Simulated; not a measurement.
# Pd4As8, PBE with spin-orbit coupling: a self-consistent calculation at fixed positions

Program: an electronic-structure code (development build), plane waves with its own PAW datasets. The cell is a known structure type with other elements put in, at an estimated volume. It was generated, and needn't be a real material.

## Input

Lengths are in Å, energies in eV and positions fractional. Keys for the starting density, mixing and convergence are left out.

```yaml
crystal:
  lattice:
    - [5.969359, 0.0, 0.0]
    - [0.0, 5.969359, 0.0]
    - [0.0, 0.0, 5.969359]
  atoms:
    - { symbol: Pd, position: [0.0, 0.0, 0.0] }
    - { symbol: Pd, position: [0.5, 0.0, 0.5] }
    - { symbol: Pd, position: [0.5, 0.5, 0.0] }
    - { symbol: Pd, position: [0.0, 0.5, 0.5] }
    - { symbol: As, position: [0.383, 0.383, 0.383] }
    - { symbol: As, position: [0.117, 0.617, 0.883] }
    - { symbol: As, position: [0.883, 0.117, 0.617] }
    - { symbol: As, position: [0.617, 0.883, 0.117] }
    - { symbol: As, position: [0.617, 0.617, 0.617] }
    - { symbol: As, position: [0.883, 0.383, 0.117] }
    - { symbol: As, position: [0.117, 0.883, 0.383] }
    - { symbol: As, position: [0.383, 0.117, 0.883] }
kpoints:
  mp_grid: { grid: [3, 3, 3], shift: [0.0, 0.0, 0.0] }
magnetization:
  noncollinear: true
  spin_orbit: true
scf:
  occupations: { method: fermi_dirac, width: 0.0238 }
hamiltonian:
  pseudopotentials: { kind: paw_fr }
  xc: pbe
basis:
  ecutwfc: 420
```

## Result

- Free energy: -66753.3205 eV per cell, -5562.7767 eV per atom (its zero depends on the PAW datasets)
- Energy extrapolated to zero smearing: -66753.3144 eV per cell
- Valence electrons: 192
- k-points at the start of the run: 4
- Spin: spinor wavefunctions, with every site's spin moment under 0.01 μB

Electrons near each atom are the smooth valence density's integral over a sphere (radii in Å: Pd 1.40, As 1.40). The spheres may overlap, only waves up to 11 Å⁻¹ are summed, and the values aren't ionic charges.

| Atom | Electrons |
|---|---|
| Pd 1 | 17.61 |
| Pd 2 | 17.61 |
| Pd 3 | 17.61 |
| Pd 4 | 17.61 |
| As 5 | 14.18 |
| As 6 | 14.18 |
| As 7 | 14.18 |
| As 8 | 14.18 |
| As 9 | 14.18 |
| As 10 | 14.18 |
| As 11 | 14.18 |
| As 12 | 14.18 |

Long-wave Fourier components of the smooth valence density, as its integral over the cell times exp(-iG·r), in electrons:

| h k l | d, Å | Re | Im |
|---|---|---|---|
| 1 1 1 | 3.446 | 15.7 | 0.00 |
| 1 1 -1 | 3.446 | 15.7 | 0.00 |
| 1 -1 1 | 3.446 | 15.7 | 0.00 |
| 1 -1 -1 | 3.446 | 15.7 | 0.00 |
| 0 0 2 | 2.985 | 54.3 | 0.00 |
| 0 2 0 | 2.985 | 54.3 | 0.00 |
| 2 0 0 | 2.985 | 54.3 | 0.00 |
| 0 2 1 | 2.670 | 49.2 | 0.00 |
| 0 2 -1 | 2.670 | -49.2 | 0.00 |
| 1 0 2 | 2.670 | 49.2 | 0.00 |
| 1 0 -2 | 2.670 | -49.2 | 0.00 |
| 2 1 0 | 2.670 | 49.2 | 0.00 |
| 2 -1 0 | 2.670 | -49.2 | 0.00 |
| 1 1 2 | 2.437 | -34.0 | 0.00 |

This state isn't known to be the ground state.
